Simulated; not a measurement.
# Hf2Li4F12, PBE: a self-consistent calculation at fixed positions

Program: an electronic-structure code (development build), plane waves with its own PAW datasets. The cell is a slab in vacuum. It was generated, and needn't be a real material.

## Input

Lengths are in Å, energies in eV and positions fractional. Keys for the starting density, mixing and convergence are left out.

```yaml
crystal:
  lattice:
    - [4.788832, 0.0, 0.0]
    - [2.374274, 4.161126, 0.0]
    - [0.0, 0.0, 26.76241369]
  atoms:
    - { symbol: Hf, position: [0.010793, 0.986868, 0.35242301] }
    - { symbol: Hf, position: [0.009529, 0.987425, 0.51879327] }
    - { symbol: Li, position: [0.327113, 0.347397, 0.43543731] }
    - { symbol: Li, position: [0.322936, 0.340885, 0.60102514] }
    - { symbol: Li, position: [0.651313, 0.675832, 0.43697413] }
    - { symbol: Li, position: [0.65043, 0.674693, 0.60328831] }
    - { symbol: F, position: [0.984215, 0.339212, 0.39534701] }
    - { symbol: F, position: [0.000305, 0.313581, 0.55945278] }
    - { symbol: F, position: [0.684201, 0.986579, 0.39596056] }
    - { symbol: F, position: [0.663671, 0.981174, 0.56412127] }
    - { symbol: F, position: [0.336515, 0.679373, 0.39508229] }
    - { symbol: F, position: [0.321853, 0.661333, 0.56246774] }
    - { symbol: F, position: [0.677767, 0.322592, 0.47484755] }
    - { symbol: F, position: [0.668928, 0.321358, 0.64625077] }
    - { symbol: F, position: [0.315072, 0.007742, 0.47637915] }
    - { symbol: F, position: [0.336796, 0.98482, 0.64757699] }
    - { symbol: F, position: [0.995915, 0.674727, 0.47612421] }
    - { symbol: F, position: [0.004052, 0.658182, 0.64270311] }
kpoints:
  mp_grid: { grid: [4, 4, 1], shift: [0.5, 0.5, 0.0] }
magnetization:
  spin_polarized: false
scf:
  occupations: { method: fermi_dirac }
hamiltonian:
  pseudopotentials: { kind: paw }
  xc: pbe
basis:
  ecutwfc: 420
```

## Result

- Free energy: -41974.1868 eV per cell, -2331.8993 eV per atom (its zero depends on the PAW datasets)
- Energy extrapolated to zero smearing: -41974.0060 eV per cell
- Valence electrons: 148
- k-points at the start of the run: 8
- Spin: not polarised

Electrons near each atom are the smooth valence density's integral over a sphere (radii in Å: Hf 1.40, Li 1.40, F 0.96). The spheres may overlap, only waves up to 11 Å⁻¹ are summed, and the values aren't ionic charges.

| Atom | Electrons |
|---|---|
| Hf 1 | 24.13 |
| Hf 2 | 25.07 |
| Li 3 | 3.89 |
| Li 4 | 4.02 |
| Li 5 | 4.23 |
| Li 6 | 4.06 |
| F 7 | 6.75 |
| F 8 | 6.81 |
| F 9 | 6.77 |
| F 10 | 6.76 |
| F 11 | 6.80 |
| F 12 | 6.80 |
| F 13 | 6.80 |
| F 14 | 6.45 |
| F 15 | 6.84 |
| F 16 | 6.45 |
| F 17 | 6.84 |
| F 18 | 6.48 |

Long-wave Fourier components of the smooth valence density, as its integral over the cell times exp(-iG·r), in electrons:

| h k l | d, Å | Re | Im |
|---|---|---|---|
| 0 0 1 | 26.762 | -121 | -7.56 |
| 0 0 2 | 13.381 | 57.5 | 8.35 |
| 0 0 3 | 8.921 | 0.27 | -1.15 |
| 0 0 4 | 6.691 | -21.2 | -9.53 |
| 0 0 5 | 5.353 | 4.90 | 17.8 |
| 0 0 6 | 4.460 | 23.3 | -20.1 |
| 0 1 0 | 4.161 | 37.6 | 4.55 |
| 1 0 0 | 4.159 | 37.9 | -2.17 |
| 1 1 0 | 4.142 | 37.6 | -0.27 |
| 0 1 1 | 4.112 | -28.4 | -17.4 |
| 0 1 -1 | 4.112 | -30.8 | 10.3 |
| 1 0 1 | 4.110 | -30.4 | -13.0 |
| 1 0 -1 | 4.110 | -30.0 | 16.5 |
| 1 1 1 | 4.093 | -29.8 | -14.2 |

This state isn't known to be the ground state.
